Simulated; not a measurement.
# YSn3, a composed functional: a self-consistent calculation at fixed positions

Program: an electronic-structure code (development build), plane waves with its own PAW datasets. The cell is a known structure type with other elements put in, then strained and with its atoms displaced. It was generated, and needn't be a real material.

## Input

Lengths are in Å, energies in eV and positions fractional. Keys for the starting density, mixing and convergence are left out.

```yaml
crystal:
  lattice:
    - [4.699837, -0.141659, 0.003523]
    - [-0.141659, 4.515524, 0.01626]
    - [0.003523, 0.01626, 4.771177]
  atoms:
    - { symbol: "Y", position: [0.999012, 0.0159, 0.011944] }
    - { symbol: Sn, position: [0.049071, 0.536529, 0.539764] }
    - { symbol: Sn, position: [0.472464, 0.014569, 0.508064] }
    - { symbol: Sn, position: [0.498348, 0.497789, 0.96489] }
kpoints:
  mp_grid: { grid: [2, 3, 2], shift: [0, 0, 0] }
magnetization:
  spin_polarized: false
scf:
  occupations: { method: fermi_dirac }
hamiltonian:
  pseudopotentials: { kind: paw }
  xc:
    exchange: pbe
    correlation: pbe
    exx: { coeff: 0.471, omega: 0.28 }
basis:
  ecutwfc: 420
```

## Result

The hybrid ran on the mesh above. Its free energy and density were then corrected to a 4×4×4 mesh, by adding the change that a PBE run showed between the two meshes.

- Free energy: -21950.8389 eV per cell, -5487.7097 eV per atom (its zero depends on the PAW datasets)
- Valence electrons: 53
- k-points at the start of the run: 8
- Spin: not polarised

Electrons near each atom are the smooth valence density's integral over a sphere (radii in Å: Y 1.40, Sn 1.40). The spheres may overlap, only waves up to 11 Å⁻¹ are summed, and the values aren't ionic charges.

| Atom | Electrons |
|---|---|
| Y 1 | 8.79 |
| Sn 2 | 12.30 |
| Sn 3 | 12.27 |
| Sn 4 | 12.27 |

Long-wave Fourier components of the smooth valence density, as its integral over the cell times exp(-iG·r), in electrons:

| h k l | d, Å | Re | Im |
|---|---|---|---|
| 0 0 1 | 4.771 | -3.15 | 5.07 |
| 1 0 0 | 4.693 | -3.58 | -5.22 |
| 0 1 0 | 4.509 | -3.04 | 0.56 |
| 1 -1 0 | 3.356 | -2.79 | -1.05 |
| 1 0 1 | 3.349 | -1.66 | 3.37 |
| 1 0 -1 | 3.343 | -3.17 | 4.76 |
| 0 1 1 | 3.289 | -3.89 | -5.82 |
| 0 1 -1 | 3.266 | -2.97 | 2.18 |
| 1 1 0 | 3.156 | -2.02 | 3.36 |
| 1 -1 -1 | 2.750 | 26.5 | 2.76 |
| 1 -1 1 | 2.740 | 26.3 | 0.92 |
| 1 1 1 | 2.640 | 23.6 | -3.88 |
| 1 1 -1 | 2.625 | 25.3 | -2.57 |
| 0 0 2 | 2.385 | 21.8 | -1.53 |

This state isn't known to be the ground state.
